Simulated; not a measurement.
# Ag2Se4In2, PBE with spin-orbit coupling: a self-consistent calculation at fixed positions

Program: an electronic-structure code (development build), plane waves with its own PAW datasets. The cell is a known structure type with other elements put in, at an estimated volume. It was generated, and needn't be a real material.

## Input

Lengths are in Å, energies in eV and positions fractional. Keys for the starting density, mixing and convergence are left out.

```yaml
crystal:
  lattice:
    - [0.0, 6.15704, 0.0]
    - [6.15704, 0.0, 0.0]
    - [3.07852, 3.07852, -5.556429]
  atoms:
    - { symbol: Ag, position: [0.0, 0.0, 0.0] }
    - { symbol: Ag, position: [0.75, 0.25, 0.5] }
    - { symbol: Se, position: [0.375, 0.395, 0.75] }
    - { symbol: Se, position: [0.605, 0.125, 0.25] }
    - { symbol: Se, position: [0.875, 0.855, 0.75] }
    - { symbol: Se, position: [0.145, 0.625, 0.25] }
    - { symbol: In, position: [0.5, 0.5, 0.0] }
    - { symbol: In, position: [0.25, 0.75, 0.5] }
kpoints:
  mp_grid: { grid: [4, 4, 3], shift: [0.5, 0.5, 0.0] }
magnetization:
  noncollinear: true
  spin_orbit: true
scf:
  occupations: { method: fermi_dirac }
hamiltonian:
  pseudopotentials: { kind: paw_fr }
  xc: pbe
basis:
  ecutwfc: 420
```

## Result

- Free energy: -48265.1174 eV per cell, -6033.1397 eV per atom (its zero depends on the PAW datasets)
- Energy extrapolated to zero smearing: -48265.1171 eV per cell
- Valence electrons: 128
- k-points at the start of the run: 16
- Spin: spinor wavefunctions, with every site's spin moment under 0.01 μB

Electrons near each atom are the smooth valence density's integral over a sphere (radii in Å: Ag 1.40, Se 1.40, In 1.40). The spheres may overlap, only waves up to 11 Å⁻¹ are summed, and the values aren't ionic charges.

| Atom | Electrons |
|---|---|
| Ag 1 | 18.04 |
| Ag 2 | 18.04 |
| Se 3 | 15.15 |
| Se 4 | 15.15 |
| Se 5 | 15.15 |
| Se 6 | 15.15 |
| In 7 | 11.65 |
| In 8 | 11.65 |

Long-wave Fourier components of the smooth valence density, as its integral over the cell times exp(-iG·r), in electrons:

| h k l | d, Å | Re | Im |
|---|---|---|---|
| 0 1 0 | 5.386 | 3.48 | -3.48 |
| 0 1 1 | 5.386 | 3.48 | 3.48 |
| 1 0 0 | 5.386 | 3.48 | 3.48 |
| 1 0 1 | 5.386 | 3.48 | -3.48 |
| 1 1 0 | 3.427 | 44.2 | 46.8 |
| 1 1 2 | 3.427 | 44.2 | -46.8 |
| 1 -1 1 | 3.427 | 44.2 | 46.8 |
| 1 -1 -1 | 3.427 | 44.2 | -46.8 |
| 0 1 2 | 3.174 | 7.34 | -7.34 |
| 0 1 -1 | 3.174 | 7.34 | 7.34 |
| 1 0 2 | 3.174 | 7.34 | 7.34 |
| 1 0 -1 | 3.174 | 7.34 | -7.34 |
| 0 2 1 | 3.079 | -2.45 | 0.00 |
| 2 0 1 | 3.079 | -2.45 | 0.00 |

This state isn't known to be the ground state.
